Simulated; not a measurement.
# S2, PBE: a self-consistent calculation at fixed positions

Program: an electronic-structure code (development build), plane waves with its own PAW datasets. The system is an isolated atom, molecule or cluster in a periodic box.

## Input

Lengths are in Å, energies in eV and positions fractional. Keys for the starting density, mixing and convergence are left out.

```yaml
crystal:
  lattice:
    - [9.575052, 0.0, 0.0]
    - [0.0, 9.462981, 0.0]
    - [0.0, 0.0, 8.931025]
  atoms:
    - { symbol: S, position: [0.075848, 0.838859, 0.757314] }
    - { symbol: S, position: [0.979145, 0.730594, 0.910386] }
kpoints:
  mp_grid: { grid: [1, 1, 1], shift: [0.0, 0.0, 0.0] }
magnetization:
  spin_polarized: false
scf:
  occupations: { method: fermi_dirac }
  lower_state_search: "off"
hamiltonian:
  pseudopotentials: { kind: paw }
  xc: pbe
basis:
  ecutwfc: 420
```

## Result

- Free energy: -1802.6212 eV per cell, -901.3106 eV per atom (its zero depends on the PAW datasets)
- Energy extrapolated to zero smearing: -1802.4826 eV per cell
- Valence electrons: 12
- k-points at the start of the run: 1
- Spin: not polarised

Electrons near each atom are the smooth valence density's integral over a sphere (radii in Å: S 1.32). The spheres may overlap, only waves up to 11 Å⁻¹ are summed, and the values aren't ionic charges.

| Atom | Electrons |
|---|---|
| S 1 | 5.27 |
| S 2 | 5.27 |

Long-wave Fourier components of the smooth valence density, as its integral over the cell times exp(-iG·r), in electrons:

| h k l | d, Å | Re | Im |
|---|---|---|---|
| 1 0 0 | 9.575 | 10.3 | -1.80 |
| 0 1 0 | 9.463 | 2.24 | 10.1 |
| 0 0 1 | 8.931 | 4.84 | 8.33 |
| 1 1 0 | 6.731 | 3.08 | 7.47 |
| 1 -1 0 | 6.731 | 0.46 | -10.0 |
| 1 0 1 | 6.531 | 6.28 | 7.46 |
| 1 0 -1 | 6.531 | 2.46 | -6.65 |
| 0 1 1 | 6.495 | -7.20 | 6.64 |
| 0 1 -1 | 6.495 | 6.50 | 2.07 |
| 1 1 1 | 5.375 | -5.43 | 7.10 |
| 1 1 -1 | 5.375 | 3.96 | 0.54 |
| 1 -1 1 | 5.375 | 7.02 | -3.67 |
| 1 -1 -1 | 5.375 | -6.90 | -4.45 |
| 2 0 0 | 4.787 | 6.57 | -2.36 |

This state isn't known to be the ground state.
